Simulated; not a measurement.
# Si3Mg3La3, a composed functional: a self-consistent calculation at fixed positions

Program: an electronic-structure code (development build), plane waves with its own PAW datasets. The cell is a known structure type with other elements put in, at an estimated volume, with no exact symmetry. It was generated, and needn't be a real material.

## Input

Lengths are in Å, energies in eV and positions fractional. Keys for the starting density, mixing and convergence are left out.

```yaml
crystal:
  lattice:
    - [3.70100143, 6.36065096, -0.01472471]
    - [-3.68760529, 6.35291755, 0.04401746]
    - [-0.03558914, 0.01024594, 4.46432923]
  atoms:
    - { symbol: Si, position: [0.663106, 0.653517, 0.482506] }
    - { symbol: Si, position: [0.348855, 0.317662, 0.533227] }
    - { symbol: Mg, position: [0.758512, 0.246958, 0.491355] }
    - { symbol: Mg, position: [0.248891, 0.991448, 0.49437] }
    - { symbol: Mg, position: [0.001524, 0.749375, 0.497688] }
    - { symbol: Si, position: [0.997141, 0.003105, 0.995344] }
    - { symbol: La, position: [0.421535, 0.581612, 0.016961] }
    - { symbol: La, position: [0.578669, 0.995982, 0.003802] }
    - { symbol: La, position: [0.993605, 0.447557, 0.995501] }
kpoints:
  mp_grid: { grid: [3, 3, 4], shift: [0.5, 0.0, 0.5] }
magnetization:
  spin_polarized: false
scf:
  occupations: { method: fermi_dirac }
hamiltonian:
  pseudopotentials: { kind: paw }
  xc:
    exchange: { pbe: { weight: 1.0, kappa: 0.719, mu: 0.1816 } }
    correlation: { pbesol: 1.0 }
basis:
  ecutwfc: 420
```

## Result

- Free energy: -26320.7514 eV per cell, -2924.5279 eV per atom (its zero depends on the PAW datasets)
- Energy extrapolated to zero smearing: -26320.6235 eV per cell
- Valence electrons: 75
- k-points at the start of the run: 18
- Spin: not polarised

Electrons near each atom are the smooth valence density's integral over a sphere (radii in Å: Si 1.40, Mg 1.40, La 1.40). The spheres may overlap, only waves up to 11 Å⁻¹ are summed, and the values aren't ionic charges.

| Atom | Electrons |
|---|---|
| Si 1 | 3.34 |
| Si 2 | 3.28 |
| Mg 3 | 9.03 |
| Mg 4 | 9.01 |
| Mg 5 | 9.02 |
| Si 6 | 3.19 |
| La 7 | 8.30 |
| La 8 | 8.29 |
| La 9 | 8.29 |

Long-wave Fourier components of the smooth valence density, as its integral over the cell times exp(-iG·r), in electrons:

| h k l | d, Å | Re | Im |
|---|---|---|---|
| 1 0 0 | 6.394 | 2.65 | 0.44 |
| 0 1 0 | 6.382 | 2.15 | 1.79 |
| 1 1 0 | 6.357 | 2.83 | 0.16 |
| 0 0 1 | 4.464 | -7.17 | -1.25 |
| 1 -1 0 | 3.694 | -9.73 | -6.38 |
| 0 1 1 | 3.686 | -8.14 | 0.67 |
| 1 0 -1 | 3.680 | -9.00 | -0.32 |
| 2 1 0 | 3.679 | -8.14 | 5.81 |
| 1 2 0 | 3.673 | -6.89 | -6.21 |
| 1 1 1 | 3.661 | -9.93 | -0.35 |
| 1 1 -1 | 3.645 | -8.72 | 1.83 |
| 1 0 1 | 3.641 | -8.16 | 0.84 |
| 0 1 -1 | 3.631 | -9.24 | 0.72 |
| 2 0 0 | 3.197 | 2.23 | 1.01 |

This state isn't known to be the ground state.
